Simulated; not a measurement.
# ZrCsIrCl6, a composed functional: a self-consistent calculation at fixed positions

Program: an electronic-structure code (development build), plane waves with its own PAW datasets. The cell is a crystal's, with a point defect. It was generated, and needn't be a real material.

## Input

Lengths are in Å, energies in eV and positions fractional. Keys for the starting density, mixing and convergence are left out.

```yaml
crystal:
  lattice:
    - [-0.00165, 4.99949, 5.112558]
    - [4.99689, -0.016577, 5.127485]
    - [5.015842, 5.033369, -0.035529]
  atoms:
    - { symbol: Zr, position: [0.991479, 0.007343, 0.003116] }
    - { symbol: Cs, position: [0.271623, 0.213122, 0.261149] }
    - { symbol: Ir, position: [0.743356, 0.737149, 0.74701] }
    - { symbol: Cl, position: [0.76264, 0.251808, 0.247922] }
    - { symbol: Cl, position: [0.262801, 0.746845, 0.217904] }
    - { symbol: Cl, position: [0.263671, 0.758612, 0.768004] }
    - { symbol: Cl, position: [0.765588, 0.246391, 0.760898] }
    - { symbol: Cl, position: [0.295686, 0.215592, 0.730424] }
    - { symbol: Cl, position: [0.737228, 0.773518, 0.218136] }
kpoints:
  mp_grid: { grid: [3, 3, 3], shift: [0.0, 0.5, 0.5] }
magnetization:
  spin_polarized: false
scf:
  occupations: { method: fermi_dirac }
  lower_state_search: "off"
hamiltonian:
  pseudopotentials: { kind: paw }
  xc: { exchange: r2scan, correlation: pbe }
total_charge: -2
basis:
  ecutwfc: 500
```

## Result

- Free energy: -28326.1396 eV per cell, -3147.3488 eV per atom (its zero depends on the PAW datasets)
- Energy extrapolated to zero smearing: -28325.9705 eV per cell
- Valence electrons: 82
- k-points at the start of the run: 14
- Spin: not polarised

Electrons near each atom are the smooth valence density's integral over a sphere (radii in Å: Zr 1.40, Cs 1.40, Ir 1.40, Cl 1.28). The spheres may overlap, only waves up to 11 Å⁻¹ are summed, and the values aren't ionic charges.

| Atom | Electrons |
|---|---|
| Zr 1 | 10.12 |
| Cs 2 | 6.75 |
| Ir 3 | 15.59 |
| Cl 4 | 6.33 |
| Cl 5 | 6.33 |
| Cl 6 | 6.34 |
| Cl 7 | 6.36 |
| Cl 8 | 6.28 |
| Cl 9 | 6.31 |

Long-wave Fourier components of the smooth valence density, as its integral over the cell times exp(-iG·r), in electrons:

| h k l | d, Å | Re | Im |
|---|---|---|---|
| 0 0 1 | 5.872 | 11.5 | 8.45 |
| 0 1 0 | 5.842 | 12.2 | 8.25 |
| 1 0 0 | 5.819 | 5.92 | 9.17 |
| 1 1 1 | 5.817 | 13.6 | -8.69 |
| 1 1 0 | 5.138 | 0.07 | -3.44 |
| 1 0 1 | 5.024 | -0.07 | 0.09 |
| 0 1 1 | 5.007 | -0.21 | 1.08 |
| 0 1 -1 | 3.610 | 14.1 | 3.38 |
| 1 0 -1 | 3.593 | 14.0 | 1.71 |
| 1 2 1 | 3.579 | 13.7 | 4.02 |
| 2 1 1 | 3.575 | 13.6 | 0.71 |
| 1 1 2 | 3.553 | 14.0 | 4.91 |
| 1 -1 0 | 3.541 | 12.9 | -0.90 |
| 1 1 -1 | 3.097 | 6.52 | 7.22 |

This state isn't known to be the ground state.
